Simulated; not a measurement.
# Sc2P2O8, PBE: a self-consistent calculation at fixed positions

Program: an electronic-structure code (development build), plane waves with its own PAW datasets. The cell is a known structure type with other elements put in, at an estimated volume. It was generated, and needn't be a real material.

## Input

Lengths are in Å, energies in eV and positions fractional. Keys for the starting density, mixing and convergence are left out.

```yaml
crystal:
  lattice:
    - [-3.320791, 3.320791, 2.916529]
    - [3.320791, -3.320791, 2.916529]
    - [3.320791, 3.320791, -2.916529]
  atoms:
    - { symbol: Sc, position: [0.875, 0.125, 0.75] }
    - { symbol: Sc, position: [0.125, 0.875, 0.25] }
    - { symbol: P, position: [0.625, 0.375, 0.25] }
    - { symbol: P, position: [0.375, 0.625, 0.75] }
    - { symbol: O, position: [0.6449, 0.2181, 0.4268] }
    - { symbol: O, position: [0.2181, 0.2913, 0.5732] }
    - { symbol: O, position: [0.2913, 0.2181, 0.0732] }
    - { symbol: O, position: [0.2181, 0.6449, 0.9268] }
    - { symbol: O, position: [0.3551, 0.7819, 0.5732] }
    - { symbol: O, position: [0.7819, 0.3551, 0.0732] }
    - { symbol: O, position: [0.7087, 0.7819, 0.9268] }
    - { symbol: O, position: [0.7819, 0.7087, 0.4268] }
kpoints:
  mp_grid: { grid: [4, 4, 4], shift: [0.0, 0.0, 0.0] }
magnetization:
  spin_polarized: false
scf:
  occupations: { method: gaussian, width: 0.1975 }
  lower_state_search: "off"
hamiltonian:
  pseudopotentials: { kind: paw }
  xc: pbe
basis:
  ecutwfc: 420
```

## Result

- Free energy: -10336.2104 eV per cell, -861.3509 eV per atom (its zero depends on the PAW datasets)
- Energy extrapolated to zero smearing: -10336.2104 eV per cell
- Valence electrons: 80
- k-points at the start of the run: 13
- Spin: not polarised

Electrons near each atom are the smooth valence density's integral over a sphere (radii in Å: Sc 1.40, P 1.39, O 0.95). The spheres may overlap, only waves up to 11 Å⁻¹ are summed, and the values aren't ionic charges.

| Atom | Electrons |
|---|---|
| Sc 1 | 9.54 |
| Sc 2 | 9.54 |
| P 3 | 10.94 |
| P 4 | 10.94 |
| O 5 | 5.98 |
| O 6 | 5.98 |
| O 7 | 5.98 |
| O 8 | 5.98 |
| O 9 | 5.98 |
| O 10 | 5.98 |
| O 11 | 5.98 |
| O 12 | 5.98 |

Long-wave Fourier components of the smooth valence density, as its integral over the cell times exp(-iG·r), in electrons:

| h k l | d, Å | Re | Im |
|---|---|---|---|
| 0 1 0 | 4.383 | 2.30 | 0.00 |
| 0 1 -1 | 4.383 | -2.30 | 0.00 |
| 1 0 0 | 4.383 | 2.30 | 0.00 |
| 1 0 -1 | 4.383 | 2.30 | 0.00 |
| 1 -1 1 | 3.321 | -24.6 | 0.00 |
| 1 -1 -1 | 3.321 | 24.6 | 0.00 |
| 0 1 1 | 2.647 | -2.91 | 0.00 |
| 0 1 -2 | 2.647 | 2.91 | 0.00 |
| 1 0 1 | 2.647 | 2.91 | 0.00 |
| 1 0 -2 | 2.647 | 2.91 | 0.00 |
| 1 -2 0 | 2.647 | 2.91 | 0.00 |
| 1 -2 1 | 2.647 | 2.91 | 0.00 |
| 2 -1 0 | 2.647 | 2.91 | 0.00 |
| 2 -1 -1 | 2.647 | -2.91 | 0.00 |

This state isn't known to be the ground state.
